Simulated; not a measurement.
# Ni3Al3Tb3, a composed functional: a self-consistent calculation at fixed positions

Program: an electronic-structure code (development build), plane waves with its own PAW datasets. The cell is a slab in vacuum. It was generated, and needn't be a real material.

## Input

Lengths are in Å, energies in eV and positions fractional. Keys for the starting density, mixing and convergence are left out.

```yaml
crystal:
  lattice:
    - [6.94613, 0.0, 0.0]
    - [0.095223, 4.08996, 0.0]
    - [0.0, 0.0, 16.733459]
  atoms:
    - { symbol: Ni, position: [0.949051, 0.495878, 0.030599] }
    - { symbol: Al, position: [0.856271, 0.9985, 0.121568] }
    - { symbol: Al, position: [0.334255, 0.003437, 0.326785] }
    - { symbol: Al, position: [0.197571, 0.965141, 0.0396] }
    - { symbol: Ni, position: [0.445295, 0.899379, 0.165417] }
    - { symbol: Ni, position: [0.989646, 0.996898, 0.297746] }
    - { symbol: Tb, position: [0.667882, 0.567173, 0.253963] }
    - { symbol: Tb, position: [0.168367, 0.45511, 0.204334] }
    - { symbol: Tb, position: [0.497928, 0.521828, 0.055924] }
kpoints:
  mp_grid: { grid: [3, 5, 1], shift: [0.5, 0.5, 0.0] }
magnetization:
  spin_polarized: false
scf:
  occupations: { method: fermi_dirac }
  lower_state_search: "off"
hamiltonian:
  pseudopotentials: { kind: paw }
  xc:
    exchange: { pbe: { weight: 1.0, kappa: 1.181, mu: 0.2611 } }
    correlation: pbesol
basis:
  ecutwfc: 420
```

## Result

- Free energy: -49270.3786 eV per cell, -5474.4865 eV per atom (its zero depends on the PAW datasets)
- Energy extrapolated to zero smearing: -49269.4430 eV per cell
- Valence electrons: 120
- k-points at the start of the run: 8
- Spin: not polarised

Electrons near each atom are the smooth valence density's integral over a sphere (radii in Å: Ni 1.38, Al 1.40, Tb 1.40). The spheres may overlap, only waves up to 11 Å⁻¹ are summed, and the values aren't ionic charges.

| Atom | Electrons |
|---|---|
| Ni 1 | 17.31 |
| Al 2 | 1.97 |
| Al 3 | 1.88 |
| Al 4 | 2.03 |
| Ni 5 | 17.77 |
| Ni 6 | 17.39 |
| Tb 7 | 16.92 |
| Tb 8 | 16.93 |
| Tb 9 | 17.01 |

Long-wave Fourier components of the smooth valence density, as its integral over the cell times exp(-iG·r), in electrons:

| h k l | d, Å | Re | Im |
|---|---|---|---|
| 0 0 1 | 16.733 | 47.0 | -83.9 |
| 0 0 2 | 8.367 | -24.7 | -33.6 |
| 1 0 0 | 6.944 | 1.24 | -1.95 |
| 1 0 1 | 6.414 | -11.6 | -2.04 |
| 1 0 -1 | 6.414 | -4.89 | -3.14 |
| 0 0 3 | 5.578 | 8.97 | 10.8 |
| 1 0 2 | 5.343 | -11.0 | 24.2 |
| 1 0 -2 | 5.343 | 8.62 | -16.8 |
| 1 0 3 | 4.349 | 22.9 | 28.8 |
| 1 0 -3 | 4.349 | 27.9 | 6.54 |
| 0 0 4 | 4.183 | 30.0 | -17.0 |
| 0 1 0 | 4.090 | -24.2 | 13.1 |
| 0 1 1 | 3.973 | -17.3 | 10.9 |
| 0 1 -1 | 3.973 | -38.8 | -0.92 |

This state isn't known to be the ground state.
